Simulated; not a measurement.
# Ir3Ca, a composed functional: a self-consistent calculation at fixed positions

Program: an electronic-structure code (development build), plane waves with its own PAW datasets. The cell is a known structure type with other elements put in, then strained and with its atoms displaced. It was generated, and needn't be a real material.

## Input

Lengths are in Å, energies in eV and positions fractional. Keys for the starting density, mixing and convergence are left out.

```yaml
crystal:
  lattice:
    - [4.05341, -0.047352, -0.030402]
    - [-0.047352, 4.053312, 0.007822]
    - [-0.030402, 0.007822, 4.129504]
  atoms:
    - { symbol: Ir, position: [0.023626, 0.49209, 0.44362] }
    - { symbol: Ir, position: [0.477412, 0.947824, 0.532291] }
    - { symbol: Ir, position: [0.460898, 0.474782, 0.969364] }
    - { symbol: Ca, position: [0.036578, 0.028845, 0.973181] }
kpoints:
  mp_grid: { grid: [5, 5, 4], shift: [0.0, 0.5, 0.0] }
magnetization:
  spin_polarized: false
scf:
  occupations: { method: fermi_dirac }
  lower_state_search: "off"
hamiltonian:
  pseudopotentials: { kind: paw }
  xc: { exchange: { rpbe: 0.24, rpw86: 0.76 }, correlation: pbe }
basis:
  ecutwfc: 420
```

## Result

- Free energy: -37821.9511 eV per cell, -9455.4878 eV per atom (its zero depends on the PAW datasets)
- Energy extrapolated to zero smearing: -37821.8917 eV per cell
- Valence electrons: 61
- k-points at the start of the run: 51
- Spin: not polarised

Electrons near each atom are the smooth valence density's integral over a sphere (radii in Å: Ir 1.40, Ca 1.40). The spheres may overlap, only waves up to 11 Å⁻¹ are summed, and the values aren't ionic charges.

| Atom | Electrons |
|---|---|
| Ir 1 | 15.91 |
| Ir 2 | 15.93 |
| Ir 3 | 15.97 |
| Ca 4 | 9.14 |

Long-wave Fourier components of the smooth valence density, as its integral over the cell times exp(-iG·r), in electrons:

| h k l | d, Å | Re | Im |
|---|---|---|---|
| 0 0 1 | 4.129 | -4.73 | 1.80 |
| 0 1 0 | 4.053 | -6.00 | 0.14 |
| 1 0 0 | 4.052 | -5.22 | -8.31 |
| 1 0 -1 | 2.914 | -3.91 | 5.27 |
| 1 -1 0 | 2.900 | -3.74 | 4.26 |
| 0 1 1 | 2.897 | -4.19 | -0.81 |
| 0 1 -1 | 2.887 | -3.51 | -9.30 |
| 1 0 1 | 2.871 | -2.95 | -6.89 |
| 1 1 0 | 2.833 | -4.11 | -1.80 |
| 1 -1 -1 | 2.388 | 25.9 | -5.59 |
| 1 -1 1 | 2.358 | 25.8 | 0.93 |
| 1 1 -1 | 2.344 | 23.2 | 0.52 |
| 1 1 1 | 2.327 | 24.3 | 6.80 |
| 0 0 2 | 2.065 | 19.2 | 5.08 |

This state isn't known to be the ground state.
